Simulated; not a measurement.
# Tb10Zn6, r2SCAN: a self-consistent calculation at fixed positions

Program: an electronic-structure code (development build), plane waves with its own PAW datasets. The cell is a known structure type with other elements put in, at an estimated volume. It was generated, and needn't be a real material.

## Input

Lengths are in Å, energies in eV and positions fractional. Keys for the starting density, mixing and convergence are left out.

```yaml
crystal:
  lattice:
    - [8.36195, 0.0, 0.0]
    - [-4.180975, 7.241664, 0.0]
    - [0.0, 0.0, 6.143397]
  atoms:
    - { symbol: Tb, position: [0.3333, 0.6667, 0.0] }
    - { symbol: Tb, position: [0.6666, 0.3333, 0.5] }
    - { symbol: Tb, position: [0.6667, 0.3333, 0.0] }
    - { symbol: Tb, position: [0.3334, 0.6667, 0.5] }
    - { symbol: Tb, position: [0.24, 0.0, 0.25] }
    - { symbol: Tb, position: [0.24, 0.24, 0.75] }
    - { symbol: Tb, position: [0.0, 0.24, 0.25] }
    - { symbol: Tb, position: [0.76, 0.0, 0.75] }
    - { symbol: Tb, position: [0.76, 0.76, 0.25] }
    - { symbol: Tb, position: [0.0, 0.76, 0.75] }
    - { symbol: Zn, position: [0.6, 0.0, 0.25] }
    - { symbol: Zn, position: [0.6, 0.6, 0.75] }
    - { symbol: Zn, position: [0.0, 0.6, 0.25] }
    - { symbol: Zn, position: [0.4, 0.0, 0.75] }
    - { symbol: Zn, position: [0.4, 0.4, 0.25] }
    - { symbol: Zn, position: [0.0, 0.4, 0.75] }
kpoints:
  mp_grid: { grid: [3, 3, 3], shift: [0.0, 0.0, 0.0] }
magnetization:
  spin_polarized: false
scf:
  occupations: { method: fermi_dirac, width: 0.1009 }
hamiltonian:
  pseudopotentials: { kind: paw }
  xc: r2scan
basis:
  ecutwfc: 500
```

## Result

- Free energy: -119469.2343 eV per cell, -7466.8271 eV per atom (its zero depends on the PAW datasets)
- Energy extrapolated to zero smearing: -119468.5811 eV per cell
- Valence electrons: 262
- k-points at the start of the run: 14 (the crystal's symmetry wasn't imposed)
- Spin: not polarised

Electrons near each atom are the smooth valence density's integral over a sphere (radii in Å: Tb 1.40, Zn 1.40). The spheres may overlap, only waves up to 11 Å⁻¹ are summed, and the values aren't ionic charges.

| Atom | Electrons |
|---|---|
| Tb 1 | 16.95 |
| Tb 2 | 16.95 |
| Tb 3 | 16.95 |
| Tb 4 | 16.95 |
| Tb 5 | 16.81 |
| Tb 6 | 16.81 |
| Tb 7 | 16.81 |
| Tb 8 | 16.81 |
| Tb 9 | 16.81 |
| Tb 10 | 16.81 |
| Zn 11 | 11.42 |
| Zn 12 | 11.42 |
| Zn 13 | 11.42 |
| Zn 14 | 11.42 |
| Zn 15 | 11.42 |
| Zn 16 | 11.42 |

Long-wave Fourier components of the smooth valence density, as its integral over the cell times exp(-iG·r), in electrons:

| h k l | d, Å | Re | Im |
|---|---|---|---|
| 0 1 0 | 7.242 | -9.57 | 0.00 |
| 1 0 0 | 7.242 | -9.59 | 0.00 |
| 1 -1 0 | 7.242 | -9.59 | 0.00 |
| 1 1 0 | 4.181 | 6.72 | 0.00 |
| 1 -2 0 | 4.181 | 6.72 | 0.00 |
| 2 -1 0 | 4.181 | 6.72 | 0.00 |
| 0 2 0 | 3.621 | -22.0 | 0.00 |
| 2 0 0 | 3.621 | -22.0 | 0.00 |
| 2 -2 0 | 3.621 | -22.0 | 0.00 |
| 1 1 1 | 3.457 | -8.92 | 0.00 |
| 1 1 -1 | 3.457 | 8.93 | 0.00 |
| 1 -2 1 | 3.457 | -8.93 | 0.00 |
| 1 -2 -1 | 3.457 | 8.92 | 0.00 |
| 2 -1 1 | 3.457 | 8.92 | 0.00 |

This state isn't known to be the ground state.
